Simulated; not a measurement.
# HSr2O6Co, r2SCAN: a self-consistent calculation at fixed positions

Program: an electronic-structure code (development build), plane waves with its own PAW datasets. The cell is a known structure type with other elements put in, then strained and with its atoms displaced. It was generated, and needn't be a real material.

## Input

Lengths are in Å, energies in eV and positions fractional. Keys for the starting density, mixing and convergence are left out.

```yaml
crystal:
  lattice:
    - [0.072879, 3.806243, 3.672872]
    - [3.846997, -0.000364, 3.746115]
    - [3.86989, 3.902379, -0.023258]
  atoms:
    - { symbol: H, position: [0.963342, 0.997461, 0.025834] }
    - { symbol: Sr, position: [0.201281, 0.270415, 0.255814] }
    - { symbol: Sr, position: [0.749889, 0.759344, 0.740123] }
    - { symbol: O, position: [0.761841, 0.210679, 0.246387] }
    - { symbol: O, position: [0.247729, 0.754897, 0.248703] }
    - { symbol: O, position: [0.275715, 0.773887, 0.725976] }
    - { symbol: O, position: [0.764464, 0.255484, 0.719393] }
    - { symbol: O, position: [0.217053, 0.275836, 0.804109] }
    - { symbol: O, position: [0.735165, 0.762826, 0.22735] }
    - { symbol: Co, position: [0.48632, 0.521246, 0.493687] }
kpoints:
  mp_grid: { grid: [4, 4, 4], shift: [0.0, 0.5, 0.0] }
magnetization:
  spin_polarized: false
scf:
  occupations: { method: gaussian, width: 0.0119 }
  lower_state_search: "off"
hamiltonian:
  pseudopotentials: { kind: paw }
  xc: r2scan
basis:
  ecutwfc: 500
```

## Result

- Free energy: -15664.7992 eV per cell, -1566.4799 eV per atom (its zero depends on the PAW datasets)
- Energy extrapolated to zero smearing: -15664.7985 eV per cell
- Valence electrons: 74
- k-points at the start of the run: 32
- Spin: not polarised

Electrons near each atom are the smooth valence density's integral over a sphere (radii in Å: H 0.66, Sr 1.40, O 0.95, Co 1.39). The spheres may overlap, only waves up to 11 Å⁻¹ are summed, and the values aren't ionic charges.

| Atom | Electrons |
|---|---|
| H 1 | 0.33 |
| Sr 2 | 8.13 |
| Sr 3 | 8.09 |
| O 4 | 5.49 |
| O 5 | 5.55 |
| O 6 | 5.54 |
| O 7 | 5.53 |
| O 8 | 5.51 |
| O 9 | 5.57 |
| Co 10 | 17.76 |

Long-wave Fourier components of the smooth valence density, as its integral over the cell times exp(-iG·r), in electrons:

| h k l | d, Å | Re | Im |
|---|---|---|---|
| 0 0 1 | 4.438 | -13.5 | -1.07 |
| 0 1 0 | 4.406 | -12.4 | 2.10 |
| 1 1 1 | 4.403 | -15.5 | 0.33 |
| 1 0 0 | 4.293 | -10.9 | -0.66 |
| 1 0 1 | 3.853 | 12.3 | -0.66 |
| 0 1 1 | 3.821 | 11.9 | -3.19 |
| 1 1 0 | 3.720 | 12.1 | -2.86 |
| 1 1 2 | 2.748 | 11.3 | -2.15 |
| 0 1 -1 | 2.711 | 11.7 | -1.85 |
| 1 2 1 | 2.684 | 12.7 | -0.81 |
| 1 -1 0 | 2.679 | 10.9 | 8.16 |
| 1 0 -1 | 2.647 | 12.0 | 0.40 |
| 2 1 1 | 2.642 | 11.0 | 1.39 |
| 1 0 2 | 2.344 | -7.34 | -1.87 |

This state isn't known to be the ground state.
